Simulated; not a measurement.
# N2OCH6, r2SCAN: a self-consistent calculation at fixed positions

Program: an electronic-structure code (development build), plane waves with its own PAW datasets. The system is an isolated atom, molecule or cluster in a periodic box.

## Input

Lengths are in Å, energies in eV and positions fractional. Keys for the starting density, mixing and convergence are left out.

```yaml
crystal:
  lattice:
    - [12.731326, 0.0, 0.0]
    - [0.0, 12.618585, 0.0]
    - [0.0, 0.0, 11.287971]
  atoms:
    - { symbol: "N", position: [0.501421815, 0.398453418, 0.475161698] }
    - { symbol: "N", position: [0.426609883, 0.386191774, 0.542395457] }
    - { symbol: O, position: [0.487024385, 0.499422382, 0.418775394] }
    - { symbol: C, position: [0.577401181, 0.55636564, 0.48357261] }
    - { symbol: H, position: [0.482809024, 0.35931471, 0.401670326] }
    - { symbol: H, position: [0.432048157, 0.435374972, 0.598329674] }
    - { symbol: H, position: [0.35613281, 0.406436402, 0.50968491] }
    - { symbol: H, position: [0.565792595, 0.64068529, 0.456483117] }
    - { symbol: H, position: [0.64386719, 0.524724553, 0.465176218] }
    - { symbol: H, position: [0.556820667, 0.552451922, 0.580831118] }
kpoints:
  mp_grid: { grid: [1, 1, 1], shift: [0.0, 0.0, 0.0] }
magnetization:
  spin_polarized: false
scf:
  occupations: { method: fermi_dirac, width: 0.0162 }
  lower_state_search: "off"
hamiltonian:
  pseudopotentials: { kind: paw }
  xc: r2scan
basis:
  ecutwfc: 500
```

## Result

- Free energy: -1681.2893 eV per cell, -168.1289 eV per atom (its zero depends on the PAW datasets)
- Energy extrapolated to zero smearing: -1681.2893 eV per cell
- Valence electrons: 26
- k-points at the start of the run: 1
- Spin: not polarised

Electrons near each atom are the smooth valence density's integral over a sphere (radii in Å: N 1.02, O 0.95, C 1.06, H 0.66). The spheres may overlap, only waves up to 11 Å⁻¹ are summed, and the values aren't ionic charges.

| Atom | Electrons |
|---|---|
| N 1 | 6.03 |
| N 2 | 6.14 |
| O 3 | 5.85 |
| C 4 | 4.60 |
| H 5 | 1.04 |
| H 6 | 1.27 |
| H 7 | 1.01 |
| H 8 | 0.85 |
| H 9 | 1.07 |
| H 10 | 0.85 |

Long-wave Fourier components of the smooth valence density, as its integral over the cell times exp(-iG·r), in electrons:

| h k l | d, Å | Re | Im |
|---|---|---|---|
| 1 0 0 | 12.731 | -23.5 | -0.55 |
| 0 1 0 | 12.619 | -21.9 | -5.29 |
| 0 0 1 | 11.288 | -23.7 | -2.70 |
| 1 1 0 | 8.962 | 16.7 | 5.00 |
| 1 -1 0 | 8.962 | 22.9 | -4.79 |
| 1 0 1 | 8.446 | 22.1 | 3.13 |
| 1 0 -1 | 8.446 | 20.5 | -2.31 |
| 0 1 1 | 8.413 | 20.4 | 7.54 |
| 0 1 -1 | 8.413 | 19.3 | 2.22 |
| 1 1 1 | 7.019 | -16.0 | -7.53 |
| 1 1 -1 | 7.019 | -14.1 | -1.51 |
| 1 -1 1 | 7.019 | -21.0 | 2.23 |
| 1 -1 -1 | 7.019 | -20.6 | 6.79 |
| 2 0 0 | 6.366 | 17.2 | 1.12 |

This state isn't known to be the ground state.
